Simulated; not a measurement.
# Si8Ir6Sc2, a composed functional: a self-consistent calculation at fixed positions

Program: an electronic-structure code (development build), plane waves with its own PAW datasets. The cell is a known structure type with other elements put in, at an estimated volume. It was generated, and needn't be a real material.

## Input

Lengths are in Å, energies in eV and positions fractional. Keys for the starting density, mixing and convergence are left out.

```yaml
crystal:
  lattice:
    - [3.281659, 0.0, 0.0]
    - [1.640829, -6.560981, 0.0]
    - [0.0, 0.0, -10.921807]
  atoms:
    - { symbol: Si, position: [0.646, 0.708, 0.75] }
    - { symbol: Si, position: [0.354, 0.292, 0.25] }
    - { symbol: Ir, position: [0.2014, 0.5972, 0.3918] }
    - { symbol: Ir, position: [0.7986, 0.4028, 0.8918] }
    - { symbol: Ir, position: [0.7986, 0.4028, 0.6082] }
    - { symbol: Ir, position: [0.2014, 0.5972, 0.1082] }
    - { symbol: Si, position: [0.368, 0.264, 0.75] }
    - { symbol: Si, position: [0.632, 0.736, 0.25] }
    - { symbol: Sc, position: [0.5, 0.0, 0.0] }
    - { symbol: Sc, position: [0.5, 0.0, 0.5] }
    - { symbol: Si, position: [0.153, 0.694, 0.892] }
    - { symbol: Si, position: [0.847, 0.306, 0.392] }
    - { symbol: Si, position: [0.847, 0.306, 0.108] }
    - { symbol: Si, position: [0.153, 0.694, 0.608] }
    - { symbol: Ir, position: [0.0106, 0.9788, 0.75] }
    - { symbol: Ir, position: [0.9894, 0.0212, 0.25] }
kpoints:
  mp_grid: { grid: [6, 3, 2], shift: [0.5, 0.5, 0.0] }
magnetization:
  spin_polarized: false
scf:
  occupations: { method: fermi_dirac, width: 0.1215 }
  lower_state_search: "off"
hamiltonian:
  pseudopotentials: { kind: paw }
  xc: { exchange: { pbe: 0.28, rpw86: 0.72 }, correlation: vwn5 }
basis:
  ecutwfc: 420
```

## Result

- Free energy: -82103.0395 eV per cell, -5131.4400 eV per atom (its zero depends on the PAW datasets)
- Energy extrapolated to zero smearing: -82102.7868 eV per cell
- Valence electrons: 156
- k-points at the start of the run: 18
- Spin: not polarised

Electrons near each atom are the smooth valence density's integral over a sphere (radii in Å: Si 1.40, Ir 1.40, Sc 1.40). The spheres may overlap, only waves up to 11 Å⁻¹ are summed, and the values aren't ionic charges.

| Atom | Electrons |
|---|---|
| Si 1 | 4.55 |
| Si 2 | 4.55 |
| Ir 3 | 16.26 |
| Ir 4 | 16.26 |
| Ir 5 | 16.26 |
| Ir 6 | 16.26 |
| Si 7 | 4.04 |
| Si 8 | 4.04 |
| Sc 9 | 9.55 |
| Sc 10 | 9.55 |
| Si 11 | 4.19 |
| Si 12 | 4.19 |
| Si 13 | 4.19 |
| Si 14 | 4.19 |
| Ir 15 | 16.36 |
| Ir 16 | 16.36 |

Long-wave Fourier components of the smooth valence density, as its integral over the cell times exp(-iG·r), in electrons:

| h k l | d, Å | Re | Im |
|---|---|---|---|
| 0 1 0 | 6.561 | -6.81 | 0.00 |
| 0 1 1 | 5.624 | 10.6 | 0.00 |
| 0 1 -1 | 5.624 | -10.6 | 0.00 |
| 0 0 2 | 5.461 | -7.27 | 0.00 |
| 0 1 2 | 4.197 | -17.4 | 0.00 |
| 0 1 -2 | 4.197 | -17.4 | 0.00 |
| 0 2 0 | 3.280 | 39.9 | 0.00 |
| 1 0 0 | 3.184 | 20.3 | 0.00 |
| 1 1 0 | 3.184 | 20.3 | 0.00 |
| 0 1 3 | 3.183 | 20.1 | 0.00 |
| 0 1 -3 | 3.183 | -20.1 | 0.00 |
| 0 2 1 | 3.142 | -27.4 | 0.00 |
| 0 2 -1 | 3.142 | 27.4 | 0.00 |
| 1 0 1 | 3.056 | -20.8 | 0.00 |

This state isn't known to be the ground state.
